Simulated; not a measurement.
# Ag6B2O6, a composed functional: a self-consistent calculation at fixed positions

Program: an electronic-structure code (development build), plane waves with its own PAW datasets. The cell is strained, with displaced atoms. It was generated, and needn't be a real material.

## Input

Lengths are in Å, energies in eV and positions fractional. Keys for the starting density, mixing and convergence are left out.

```yaml
crystal:
  lattice:
    - [5.002135, 8.666826, -0.009596]
    - [-0.003441, -0.001808, 3.424414]
    - [5.000914, -2.886972, -1.144972]
  atoms:
    - { symbol: Ag, position: [0.243777, 0.244078, 0.746682] }
    - { symbol: Ag, position: [0.751374, 0.738097, 0.242831] }
    - { symbol: Ag, position: [0.255105, 0.734678, 0.250666] }
    - { symbol: Ag, position: [0.749508, 0.259562, 0.750185] }
    - { symbol: Ag, position: [0.493615, 0.988858, 0.000891] }
    - { symbol: Ag, position: [0.001472, 0.501008, 0.506533] }
    - { symbol: B, position: [0.001013, 0.013007, 0.991601] }
    - { symbol: B, position: [0.503296, 0.496193, 0.49537] }
    - { symbol: O, position: [0.430267, 0.432487, 0.301368] }
    - { symbol: O, position: [0.927059, 0.922446, 0.793752] }
    - { symbol: O, position: [0.43489, 0.573522, 0.707464] }
    - { symbol: O, position: [0.93056, 0.058787, 0.208471] }
    - { symbol: O, position: [0.14298, 0.003063, 0.996203] }
    - { symbol: O, position: [0.63573, 0.499307, 0.493978] }
kpoints:
  mp_grid: { grid: [2, 5, 3], shift: [0.5, 0.0, 0.5] }
magnetization:
  spin_polarized: false
scf:
  occupations: { method: fermi_dirac }
  lower_state_search: "off"
hamiltonian:
  pseudopotentials: { kind: paw }
  xc: { exchange: b88, correlation: pbe }
basis:
  ecutwfc: 420
```

## Result

- Free energy: -49374.0427 eV per cell, -3526.7173 eV per atom (its zero depends on the PAW datasets)
- Energy extrapolated to zero smearing: -49374.0247 eV per cell
- Valence electrons: 156
- k-points at the start of the run: 15
- Spin: not polarised

Electrons near each atom are the smooth valence density's integral over a sphere (radii in Å: Ag 1.40, B 1.15, O 0.95). The spheres may overlap, only waves up to 11 Å⁻¹ are summed, and the values aren't ionic charges.

| Atom | Electrons |
|---|---|
| Ag 1 | 18.00 |
| Ag 2 | 17.99 |
| Ag 3 | 18.00 |
| Ag 4 | 17.97 |
| Ag 5 | 18.00 |
| Ag 6 | 17.98 |
| B 7 | 4.95 |
| B 8 | 5.62 |
| O 9 | 5.87 |
| O 10 | 5.84 |
| O 11 | 5.79 |
| O 12 | 5.76 |
| O 13 | 5.78 |
| O 14 | 5.87 |

Long-wave Fourier components of the smooth valence density, as its integral over the cell times exp(-iG·r), in electrons:

| h k l | d, Å | Re | Im |
|---|---|---|---|
| 1 0 0 | 10.007 | -0.09 | -0.76 |
| 0 0 1 | 5.774 | 0.06 | 0.66 |
| 2 0 0 | 5.003 | -16.0 | 6.74 |
| 1 0 -1 | 5.002 | -15.7 | -7.01 |
| 1 0 1 | 5.000 | -15.6 | -3.29 |
| 2 0 -1 | 3.782 | -3.44 | 0.85 |
| 2 0 1 | 3.781 | 1.28 | 2.12 |
| 0 1 0 | 3.359 | -2.67 | 1.40 |
| 3 0 0 | 3.336 | -1.40 | -1.36 |
| 1 -1 0 | 3.186 | -2.13 | -0.01 |
| 0 1 -1 | 3.186 | -2.19 | 0.22 |
| 1 1 0 | 3.182 | -2.69 | -2.95 |
| 1 -1 1 | 3.037 | 1.38 | -0.41 |
| 1 1 -1 | 3.034 | -2.67 | -1.15 |

This state isn't known to be the ground state.
